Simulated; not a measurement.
# Pb2Ni3S2, a composed functional: a self-consistent calculation at fixed positions

Program: an electronic-structure code (development build), plane waves with its own PAW datasets. The cell is strained, with displaced atoms. It was generated, and needn't be a real material.

## Input

Lengths are in Å, energies in eV and positions fractional. Keys for the starting density, mixing and convergence are left out.

```yaml
crystal:
  lattice:
    - [2.850006, -1.603508, -4.645174]
    - [0.021073, 3.351459, -4.683334]
    - [2.836839, 1.62024, 4.631196]
  atoms:
    - { symbol: Pb, position: [0.008507, 0.000974, 0.007856] }
    - { symbol: Pb, position: [0.500474, 0.503853, 0.496899] }
    - { symbol: Ni, position: [0.489791, 0.008639, 0.5011] }
    - { symbol: Ni, position: [0.018875, 0.507267, 0.516754] }
    - { symbol: Ni, position: [0.98987, 0.001372, 0.492922] }
    - { symbol: S, position: [0.282636, 0.292487, 0.845175] }
    - { symbol: S, position: [0.681051, 0.73767, 0.133805] }
kpoints:
  mp_grid: { grid: [2, 2, 2], shift: [0, 0, 0] }
magnetization:
  spin_polarized: false
scf:
  occupations: { method: fermi_dirac }
hamiltonian:
  pseudopotentials: { kind: paw }
  xc:
    exchange: pbe
    correlation: pbe
    exx: { coeff: 0.13, omega: 0.337 }
basis:
  ecutwfc: 420
```

## Result

The hybrid ran on the mesh above. Its free energy and density were then corrected to a 4×4×4 mesh, by adding the change that a PBE run showed between the two meshes.

- Free energy: -43138.8163 eV per cell, -6162.6880 eV per atom (its zero depends on the PAW datasets)
- Valence electrons: 94
- k-points at the start of the run: 8
- Spin: not polarised

Electrons near each atom are the smooth valence density's integral over a sphere (radii in Å: Pb 1.40, Ni 1.38, S 1.32). The spheres may overlap, only waves up to 11 Å⁻¹ are summed, and the values aren't ionic charges.

| Atom | Electrons |
|---|---|
| Pb 1 | 11.89 |
| Pb 2 | 11.92 |
| Ni 3 | 17.69 |
| Ni 4 | 17.61 |
| Ni 5 | 17.54 |
| S 6 | 5.38 |
| S 7 | 5.29 |

Long-wave Fourier components of the smooth valence density, as its integral over the cell times exp(-iG·r), in electrons:

| h k l | d, Å | Re | Im |
|---|---|---|---|
| 0 1 0 | 4.703 | 14.4 | 0.06 |
| 1 1 -1 | 4.653 | 14.4 | -0.39 |
| 0 0 1 | 4.643 | -42.3 | 0.71 |
| 1 0 0 | 4.635 | 13.1 | -2.71 |
| 1 1 0 | 4.061 | -2.72 | 2.24 |
| 0 1 -1 | 4.032 | -2.81 | 3.53 |
| 1 0 -1 | 4.010 | -3.39 | 0.42 |
| 1 2 -1 | 2.879 | 5.65 | -0.43 |
| 0 1 1 | 2.867 | 3.88 | -2.20 |
| 1 -1 0 | 2.853 | 5.42 | 1.15 |
| 1 0 1 | 2.843 | 3.67 | 2.21 |
| 2 1 -1 | 2.840 | 5.19 | -4.91 |
| 1 1 -2 | 2.834 | 3.80 | -1.96 |
| 1 2 0 | 2.461 | 14.1 | -1.67 |

This state isn't known to be the ground state.
